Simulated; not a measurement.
# RhLiO2, a composed functional: a self-consistent calculation at fixed positions

Program: an electronic-structure code (development build), plane waves with its own PAW datasets. The cell is strained, with displaced atoms. It was generated, and needn't be a real material.

## Input

Lengths are in Å, energies in eV and positions fractional. Keys for the starting density, mixing and convergence are left out.

```yaml
crystal:
  lattice:
    - [3.015039, 0.039099, 0.016935]
    - [-1.473658, 2.586588, -0.023526]
    - [-1.469503, 0.821719, 4.84306]
  atoms:
    - { symbol: Rh, position: [0.921655, 0.958302, 0.991357], spin: 1.0 }
    - { symbol: Li, position: [0.58019, 0.570665, 0.519696] }
    - { symbol: O, position: [0.212179, 0.670579, 0.771344] }
    - { symbol: O, position: [0.728358, 0.289164, 0.255105] }
kpoints:
  mp_grid: { grid: [4, 4, 2], shift: [0, 0, 0] }
magnetization:
  spin_polarized: true
scf:
  occupations: { method: gaussian, width: 0.1302 }
hamiltonian:
  pseudopotentials: { kind: paw }
  xc: { preset: r2scan0, exx: 0.381 }
basis:
  ecutwfc: 500
```

## Result

The hybrid ran on the mesh above. Its free energy and density were then corrected to a 7×7×4 mesh, by adding the change that an r2SCAN run showed between the two meshes.

- Free energy: -7754.3687 eV per cell, -1938.5922 eV per atom (its zero depends on the PAW datasets)
- Valence electrons: 32
- k-points at the start of the run: 20
- Spin: collinear, with every site's spin moment under 0.01 μB

Electrons near each atom are the smooth valence density's integral over a sphere (radii in Å: Rh 1.40, Li 1.40, O 0.95). The spheres may overlap, only waves up to 11 Å⁻¹ are summed, and the values aren't ionic charges.

| Atom | Electrons |
|---|---|
| Rh 1 | 16.51 |
| Li 2 | 3.44 |
| O 3 | 5.79 |
| O 4 | 5.71 |

Long-wave Fourier components of the smooth valence density, as the integral over the cell of the density times exp(-iG·r), in electrons:

| h k l | d, Å | Re | Im |
|---|---|---|---|
| 0 0 1 | 4.856 | 12.0 | 0.95 |
| 1 0 0 | 2.599 | 7.11 | 5.30 |
| 0 1 0 | 2.570 | 4.42 | 2.76 |
| 1 -1 -1 | 2.534 | 9.32 | 1.79 |
| 1 0 -1 | 2.478 | 2.13 | 1.05 |
| 0 1 1 | 2.444 | 2.42 | 1.50 |
| 1 -1 0 | 2.444 | 2.87 | 1.45 |
| 0 0 2 | 2.428 | 2.76 | 1.81 |
| 1 0 1 | 2.141 | 14.1 | 3.63 |
| 0 1 -1 | 2.131 | 14.5 | 2.24 |
| 1 -1 -2 | 2.090 | 14.6 | 2.52 |
| 1 0 -2 | 1.952 | 3.77 | 2.53 |
| 1 -1 1 | 1.947 | 2.63 | 2.12 |
| 0 1 2 | 1.931 | 6.41 | 3.20 |

This state isn't known to be the ground state.
